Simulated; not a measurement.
# Fe2O2Cl2, a composed functional: a self-consistent calculation at fixed positions

Program: an electronic-structure code (development build), plane waves with its own PAW datasets. The cell matches entry 1010309 of the Crystallography Open Database, at 0.973 times its volume per atom.

## Input

Lengths are in Å, energies in eV and positions fractional. Keys for the starting density, mixing and convergence are left out.

```yaml
crystal:
  lattice:
    - [3.71525038, 0.0, 0.0]
    - [0.0, 7.87633081, 0.0]
    - [0.0, 0.0, 3.26942033]
  atoms:
    - { symbol: Fe, position: [0.0, 0.097, 0.5], spin: 4.0 }
    - { symbol: Fe, position: [0.5, 0.903, 0.0], spin: 4.0 }
    - { symbol: O, position: [0.0, 0.917, 0.0], spin: 0.0 }
    - { symbol: O, position: [0.5, 0.083, 0.5], spin: 0.0 }
    - { symbol: Cl, position: [0.0, 0.305, 0.0], spin: 0.0 }
    - { symbol: Cl, position: [0.5, 0.695, 0.5], spin: 0.0 }
kpoints:
  mp_grid: { grid: [5, 3, 6], shift: [0, 0, 0] }
magnetization:
  spin_polarized: true
scf:
  occupations: { method: fermi_dirac, width: 0.0155 }
hamiltonian:
  pseudopotentials: { kind: paw }
  xc:
    exchange: pbe
    correlation: pbe
    exx: { coeff: 0.122, omega: 0.297 }
basis:
  ecutwfc: 420
```

## Result

- Free energy: -12254.6509 eV per cell, -2042.4418 eV per atom (its zero depends on the PAW datasets)
- Energy extrapolated to zero smearing: -12254.6507 eV per cell
- Valence electrons: 58
- k-points at the start of the run: 24
- Spin: collinear
- Total spin moment of the cell: about 10.0 μB

Electrons near each atom are the smooth valence density's integral over a sphere (radii in Å: Fe 1.40, O 0.95, Cl 1.28). The spheres may overlap, only waves up to 11 Å⁻¹ are summed, and the values aren't ionic charges. The spin moments are the program's own, from other spheres that don't overlap.

| Atom | Electrons | Spin moment, μB |
|---|---|---|
| Fe 1 | 16.03 | 3.72 |
| Fe 2 | 16.03 | 3.72 |
| O 3 | 5.79 | 0.46 |
| O 4 | 5.79 | 0.46 |
| Cl 5 | 6.28 | 0.26 |
| Cl 6 | 6.28 | 0.26 |

Long-wave Fourier components of the smooth valence density, as its integral over the cell times exp(-iG·r), in electrons:

| h k l | d, Å | Re | Im |
|---|---|---|---|
| 0 1 0 | 7.876 | 30.1 | 0.00 |
| 0 2 0 | 3.938 | 6.52 | 0.00 |
| 1 1 0 | 3.360 | 0.00 | -16.3 |
| 1 -1 0 | 3.360 | 0.00 | 16.3 |
| 0 1 1 | 3.020 | 0.00 | 10.6 |
| 0 1 -1 | 3.020 | 0.00 | 10.6 |
| 1 2 0 | 2.702 | 0.00 | -8.92 |
| 1 -2 0 | 2.702 | 0.00 | 8.92 |
| 0 3 0 | 2.625 | -0.44 | 0.00 |
| 0 2 1 | 2.515 | 0.00 | 28.9 |
| 0 2 -1 | 2.515 | 0.00 | 28.9 |
| 1 0 1 | 2.454 | -7.09 | 0.00 |
| 1 0 -1 | 2.454 | -7.09 | 0.00 |
| 1 1 1 | 2.343 | -10.7 | 0.00 |

This state isn't known to be the ground state.
